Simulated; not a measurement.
# S18In12, PBE: a self-consistent calculation at fixed positions

Program: an electronic-structure code (development build), plane waves with its own PAW datasets. The cell is a slab in vacuum. It was generated, and needn't be a real material.

## Input

Lengths are in Å, energies in eV and positions fractional. Keys for the starting density, mixing and convergence are left out.

```yaml
crystal:
  lattice:
    - [7.847533, 0.0, 0.0]
    - [3.304632, -5.976436, 0.0]
    - [0.0, 0.0, 27.830515]
  atoms:
    - { symbol: S, position: [0.048631, 0.585832, 0.009716] }
    - { symbol: S, position: [0.259368, 0.024074, 0.221319] }
    - { symbol: S, position: [0.480789, 0.399896, 0.423371] }
    - { symbol: S, position: [0.718792, 0.12968, 0.187921] }
    - { symbol: S, position: [0.939229, 0.533786, 0.393524] }
    - { symbol: S, position: [0.198641, 0.901346, 0.610159] }
    - { symbol: S, position: [0.06065, 0.096325, 0.074037] }
    - { symbol: S, position: [0.323225, 0.48346, 0.281053] }
    - { symbol: S, position: [0.579797, 0.890393, 0.501825] }
    - { symbol: S, position: [0.55407, 0.156469, 0.041642] }
    - { symbol: S, position: [0.770101, 0.593527, 0.257678] }
    - { symbol: S, position: [0.055941, 0.958166, 0.456643] }
    - { symbol: S, position: [0.20861, 0.535648, 0.151626] }
    - { symbol: S, position: [0.414898, 0.917004, 0.361237] }
    - { symbol: S, position: [0.642981, 0.313554, 0.562981] }
    - { symbol: S, position: [0.651055, 0.606577, 0.116061] }
    - { symbol: S, position: [0.886065, 0.041896, 0.327524] }
    - { symbol: S, position: [0.076353, 0.450858, 0.529677] }
    - { symbol: In, position: [0.097468, 0.919005, 0.164568] }
    - { symbol: In, position: [0.338353, 0.312645, 0.363396] }
    - { symbol: In, position: [0.548769, 0.741148, 0.575811] }
    - { symbol: In, position: [0.580352, 0.821903, 0.196258] }
    - { symbol: In, position: [0.839486, 0.229492, 0.401261] }
    - { symbol: In, position: [0.077268, 0.623975, 0.611252] }
    - { symbol: In, position: [0.034202, 0.431332, 0.090821] }
    - { symbol: In, position: [0.250402, 0.830808, 0.294704] }
    - { symbol: In, position: [0.454211, 0.28882, 0.505992] }
    - { symbol: In, position: [0.547678, 0.3373, 0.126326] }
    - { symbol: In, position: [0.74492, 0.710787, 0.330903] }
    - { symbol: In, position: [0.991441, 0.14196, 0.534351] }
kpoints:
  mp_grid: { grid: [3, 3, 1], shift: [0.0, 0.0, 0.0] }
magnetization:
  spin_polarized: false
scf:
  occupations: { method: fermi_dirac }
  lower_state_search: "off"
hamiltonian:
  pseudopotentials: { kind: paw }
  xc: pbe
basis:
  ecutwfc: 420
```

## Result

- Free energy: -83415.7227 eV per cell, -2780.5241 eV per atom (its zero depends on the PAW datasets)
- Energy extrapolated to zero smearing: -83415.5392 eV per cell
- Valence electrons: 264
- k-points at the start of the run: 5
- Spin: not polarised

Electrons near each atom are the smooth valence density's integral over a sphere (radii in Å: S 1.32, In 1.40). The spheres may overlap, only waves up to 11 Å⁻¹ are summed, and the values aren't ionic charges.

| Atom | Electrons |
|---|---|
| S 1 | 4.93 |
| S 2 | 5.50 |
| S 3 | 5.48 |
| S 4 | 5.38 |
| S 5 | 5.37 |
| S 6 | 5.24 |
| S 7 | 5.23 |
| S 8 | 5.39 |
| S 9 | 5.32 |
| S 10 | 4.88 |
| S 11 | 5.55 |
| S 12 | 5.30 |
| S 13 | 5.45 |
| S 14 | 5.39 |
| S 15 | 5.43 |
| S 16 | 5.31 |
| S 17 | 5.30 |
| S 18 | 5.27 |
| In 19 | 11.51 |
| In 20 | 11.54 |
| In 21 | 11.40 |
| In 22 | 11.59 |
| In 23 | 11.60 |
| In 24 | 11.37 |
| In 25 | 11.58 |
| In 26 | 11.68 |
| In 27 | 11.65 |
| In 28 | 11.74 |
| In 29 | 11.84 |
| In 30 | 11.45 |

Long-wave Fourier components of the smooth valence density, as its integral over the cell times exp(-iG·r), in electrons:

| h k l | d, Å | Re | Im |
|---|---|---|---|
| 0 0 1 | 27.831 | -62.0 | -110 |
| 0 0 2 | 13.915 | 21.8 | -40.7 |
| 0 0 3 | 9.277 | -18.9 | 4.18 |
| 0 0 4 | 6.958 | -35.0 | -39.6 |
| 1 0 0 | 6.868 | 1.84 | -7.05 |
| 1 0 1 | 6.668 | 7.42 | 8.70 |
| 1 0 -1 | 6.668 | 3.92 | -9.54 |
| 1 1 0 | 6.247 | 5.76 | -1.30 |
| 1 0 2 | 6.158 | 1.41 | -1.20 |
| 1 0 -2 | 6.158 | 17.9 | 10.4 |
| 1 1 1 | 6.096 | -14.0 | 1.41 |
| 1 1 -1 | 6.096 | -1.31 | 7.41 |
| 0 1 0 | 5.976 | -6.18 | -1.65 |
| 0 1 1 | 5.843 | -4.27 | -1.53 |

This state isn't known to be the ground state.
